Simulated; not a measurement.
# RbF2, r2SCAN: a self-consistent calculation at fixed positions

Program: an electronic-structure code (development build), plane waves with its own PAW datasets. The system is an isolated atom, molecule or cluster in a periodic box.

## Input

Lengths are in Å, energies in eV and positions fractional. Keys for the starting density, mixing and convergence are left out.

```yaml
crystal:
  lattice:
    - [10.97764, 0.0, 0.0]
    - [0.0, 11.571761, 0.0]
    - [0.0, 0.0, 14.122557]
  atoms:
    - { symbol: Rb, position: [0.443952902, 0.57884067, 0.531291743] }
    - { symbol: F, position: [0.463143908, 0.500423853, 0.34509015] }
    - { symbol: F, position: [0.556047098, 0.42115933, 0.65490985] }
kpoints:
  mp_grid: { grid: [1, 1, 1], shift: [0.0, 0.0, 0.0] }
magnetization:
  spin_polarized: true
scf:
  occupations: { method: fermi_dirac }
hamiltonian:
  pseudopotentials: { kind: paw }
  xc: r2scan
basis:
  ecutwfc: 500
```

## Result

- Free energy: -4895.4329 eV per cell, -1631.8110 eV per atom (its zero depends on the PAW datasets)
- Energy extrapolated to zero smearing: -4895.3636 eV per cell
- Valence electrons: 23
- k-points at the start of the run: 1
- Spin: collinear
- Total spin moment of the cell: about 1.0 μB

Electrons near each atom are the smooth valence density's integral over a sphere (radii in Å: Rb 1.40, F 0.96). The spheres may overlap, only waves up to 11 Å⁻¹ are summed, and the values aren't ionic charges. The spin moments are the program's own, from other spheres that don't overlap.

| Atom | Electrons | Spin moment, μB |
|---|---|---|
| Rb 1 | 7.44 | 0.00 |
| F 2 | 6.49 | 0.49 |
| F 3 | 6.49 | 0.49 |

Long-wave Fourier components of the smooth valence density, as its integral over the cell times exp(-iG·r), in electrons:

| h k l | d, Å | Re | Im |
|---|---|---|---|
| 0 0 1 | 14.123 | -16.0 | 1.55 |
| 0 1 0 | 11.572 | -20.5 | 0.27 |
| 1 0 0 | 10.978 | -21.1 | -1.84 |
| 0 1 1 | 8.951 | 16.2 | -2.22 |
| 0 1 -1 | 8.951 | 12.0 | -1.04 |
| 1 0 1 | 8.667 | 11.7 | 0.91 |
| 1 0 -1 | 8.667 | 17.5 | 3.27 |
| 1 1 0 | 7.964 | 21.2 | 1.55 |
| 1 -1 0 | 7.964 | 16.5 | 1.90 |
| 0 0 2 | 7.061 | 1.51 | -2.78 |
| 1 1 1 | 6.937 | -14.0 | 1.05 |
| 1 1 -1 | 6.937 | -15.4 | -1.92 |
| 1 -1 1 | 6.937 | -6.47 | -4.14 |
| 1 -1 -1 | 6.937 | -15.7 | -2.40 |

This state isn't known to be the ground state.
